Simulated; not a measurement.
# Gd3NIn, B3LYP: a self-consistent calculation at fixed positions

Program: an electronic-structure code (development build), plane waves with its own PAW datasets. The cell matches entry 1533897 of the Crystallography Open Database, at 1.048 times its volume per atom.

## Input

Lengths are in Å, energies in eV and positions fractional. Keys for the starting density, mixing and convergence are left out.

```yaml
crystal:
  lattice:
    - [4.939407, 0.0, 0.0]
    - [0.0, 4.939407, 0.0]
    - [0.0, 0.0, 4.939407]
  atoms:
    - { symbol: Gd, position: [0.5, 0.5, 0.0] }
    - { symbol: Gd, position: [0.0, 0.5, 0.5] }
    - { symbol: Gd, position: [0.5, 0.0, 0.5] }
    - { symbol: "N", position: [0.5, 0.5, 0.5] }
    - { symbol: In, position: [0.0, 0.0, 0.0] }
kpoints:
  mp_grid: { grid: [2, 2, 2], shift: [0, 0, 0] }
magnetization:
  spin_polarized: false
scf:
  occupations: { method: fermi_dirac, width: 0.0157 }
hamiltonian:
  pseudopotentials: { kind: paw }
  xc: b3lyp
basis:
  ecutwfc: 420
```

## Result

The hybrid ran on the mesh above. Its free energy and density were then corrected to a 4×4×4 mesh, by adding the change that a BLYP run showed between the two meshes.

- Free energy: -34015.1940 eV per cell, -6803.0388 eV per atom (its zero depends on the PAW datasets)
- Valence electrons: 72
- Spin: not polarised

Electrons near each atom are the smooth valence density's integral over a sphere (radii in Å: Gd 1.40, N 1.02, In 1.40). The spheres may overlap, only waves up to 11 Å⁻¹ are summed, and the values aren't ionic charges.

| Atom | Electrons |
|---|---|
| Gd 1 | 15.94 |
| Gd 2 | 15.94 |
| Gd 3 | 15.94 |
| N 4 | 4.88 |
| In 5 | 11.59 |

Long-wave Fourier components of the smooth valence density, as its integral over the cell times exp(-iG·r), in electrons:

| h k l | d, Å | Re | Im |
|---|---|---|---|
| 0 0 1 | 4.939 | -8.38 | 0.00 |
| 0 1 0 | 4.939 | -8.38 | 0.00 |
| 1 0 0 | 4.939 | -8.38 | 0.00 |
| 0 1 1 | 3.493 | 0.75 | 0.00 |
| 0 1 -1 | 3.493 | 0.81 | 0.00 |
| 1 0 1 | 3.493 | 0.75 | 0.00 |
| 1 0 -1 | 3.493 | 0.81 | 0.00 |
| 1 1 0 | 3.493 | 0.81 | 0.00 |
| 1 -1 0 | 3.493 | 0.75 | 0.00 |
| 1 1 1 | 2.852 | 34.3 | 0.00 |
| 1 1 -1 | 2.852 | 34.3 | 0.00 |
| 1 -1 1 | 2.852 | 34.3 | 0.00 |
| 1 -1 -1 | 2.852 | 34.3 | 0.00 |
| 0 0 2 | 2.470 | 35.5 | 0.00 |

This state isn't known to be the ground state.
